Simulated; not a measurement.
# Au15Rb5Se10, a composed functional: a self-consistent calculation at fixed positions

Program: an electronic-structure code (development build), plane waves with its own PAW datasets. The cell is a slab in vacuum. It was generated, and needn't be a real material.

## Input

Lengths are in Å, energies in eV and positions fractional. Keys for the starting density, mixing and convergence are left out.

```yaml
crystal:
  lattice:
    - [5.231183, 0.0, 0.0]
    - [-0.092602, -6.037329, 0.0]
    - [0.0, 0.0, 42.59368333]
  atoms:
    - { symbol: Au, position: [0.996622, 0.086839, 0.2853236] }
    - { symbol: Au, position: [0.966564, 0.619278, 0.41295538] }
    - { symbol: Au, position: [0.952136, 0.129131, 0.54028367] }
    - { symbol: Au, position: [0.927053, 0.650813, 0.66986446] }
    - { symbol: Au, position: [0.896377, 0.168593, 0.80043989] }
    - { symbol: Au, position: [0.994411, 0.839221, 0.22392941] }
    - { symbol: Au, position: [0.989487, 0.353457, 0.35073934] }
    - { symbol: Au, position: [0.95066, 0.863963, 0.47653671] }
    - { symbol: Au, position: [0.92055, 0.371978, 0.60385694] }
    - { symbol: Au, position: [0.870476, 0.892984, 0.73384687] }
    - { symbol: Au, position: [0.986803, 0.33572, 0.22087027] }
    - { symbol: Au, position: [0.976399, 0.854998, 0.34791386] }
    - { symbol: Au, position: [0.959874, 0.369816, 0.47719026] }
    - { symbol: Au, position: [0.931845, 0.877342, 0.60753651] }
    - { symbol: Au, position: [0.922339, 0.396579, 0.73315661] }
    - { symbol: Rb, position: [0.465013, 0.583114, 0.28367629] }
    - { symbol: Rb, position: [0.460256, 0.122475, 0.4142768] }
    - { symbol: Rb, position: [0.419128, 0.608319, 0.54272239] }
    - { symbol: Rb, position: [0.424738, 0.14247, 0.67087701] }
    - { symbol: Rb, position: [0.385792, 0.657881, 0.79681494] }
    - { symbol: Se, position: [0.679042, 0.559285, 0.19956011] }
    - { symbol: Se, position: [0.658216, 0.10569, 0.32987592] }
    - { symbol: Se, position: [0.628918, 0.613831, 0.45407254] }
    - { symbol: Se, position: [0.619253, 0.124847, 0.58526572] }
    - { symbol: Se, position: [0.595212, 0.624316, 0.71286885] }
    - { symbol: Se, position: [0.305831, 0.083056, 0.24357079] }
    - { symbol: Se, position: [0.291534, 0.578634, 0.36980237] }
    - { symbol: Se, position: [0.278219, 0.120373, 0.49867858] }
    - { symbol: Se, position: [0.267452, 0.643762, 0.62621367] }
    - { symbol: Se, position: [0.221763, 0.147444, 0.75749996] }
kpoints:
  mp_grid: { grid: [4, 3, 1], shift: [0.5, 0.5, 0.0] }
magnetization:
  spin_polarized: false
scf:
  occupations: { method: fermi_dirac }
  lower_state_search: "off"
hamiltonian:
  pseudopotentials: { kind: paw }
  xc: { exchange: r2scan, correlation: pbe }
efield:
  axis: 3
  dipole_correction: true
basis:
  ecutwfc: 500
```

## Result

- Free energy: -268598.7018 eV per cell, -8953.2901 eV per atom (its zero depends on the PAW datasets)
- Energy extrapolated to zero smearing: -268598.5593 eV per cell
- Valence electrons: 490
- k-points at the start of the run: 6
- Spin: not polarised

Electrons near each atom are the smooth valence density's integral over a sphere (radii in Å: Au 1.40, Rb 1.40, Se 1.40). The spheres may overlap, only waves up to 11 Å⁻¹ are summed, and the values aren't ionic charges.

| Atom | Electrons |
|---|---|
| Au 1 | 17.86 |
| Au 2 | 17.86 |
| Au 3 | 17.84 |
| Au 4 | 17.82 |
| Au 5 | 17.77 |
| Au 6 | 17.88 |
| Au 7 | 18.08 |
| Au 8 | 17.88 |
| Au 9 | 17.93 |
| Au 10 | 17.91 |
| Au 11 | 17.92 |
| Au 12 | 17.89 |
| Au 13 | 17.89 |
| Au 14 | 17.94 |
| Au 15 | 17.95 |
| Rb 16 | 7.46 |
| Rb 17 | 7.46 |
| Rb 18 | 7.46 |
| Rb 19 | 7.46 |
| Rb 20 | 7.45 |
| Se 21 | 15.07 |
| Se 22 | 15.23 |
| Se 23 | 15.21 |
| Se 24 | 15.32 |
| Se 25 | 15.34 |
| Se 26 | 15.33 |
| Se 27 | 15.38 |
| Se 28 | 15.22 |
| Se 29 | 15.15 |
| Se 30 | 15.16 |

Long-wave Fourier components of the smooth valence density, as the integral over the cell of the density times exp(-iG·r), in electrons:

| h k l | d, Å | Re | Im |
|---|---|---|---|
| 0 0 1 | 42.594 | -221 | -6.49 |
| 0 0 2 | 21.297 | -96.1 | -3.34 |
| 0 0 3 | 14.198 | 21.1 | 1.67 |
| 0 0 4 | 10.648 | 63.6 | 9.66 |
| 0 0 5 | 8.519 | 35.5 | 6.43 |
| 0 0 6 | 7.099 | -26.9 | -9.95 |
| 0 0 7 | 6.085 | -66.6 | -57.0 |
| 0 1 0 | 6.037 | 3.29 | -11.8 |
| 0 1 1 | 5.978 | 0.32 | -7.38 |
| 0 1 -1 | 5.978 | 4.82 | -0.61 |
| 0 1 2 | 5.808 | 3.32 | 10.1 |
| 0 1 -2 | 5.808 | -17.8 | -0.03 |
| 0 1 3 | 5.556 | 12.3 | 72.6 |
| 0 1 -3 | 5.556 | -39.4 | -8.62 |

This state isn't known to be the ground state.
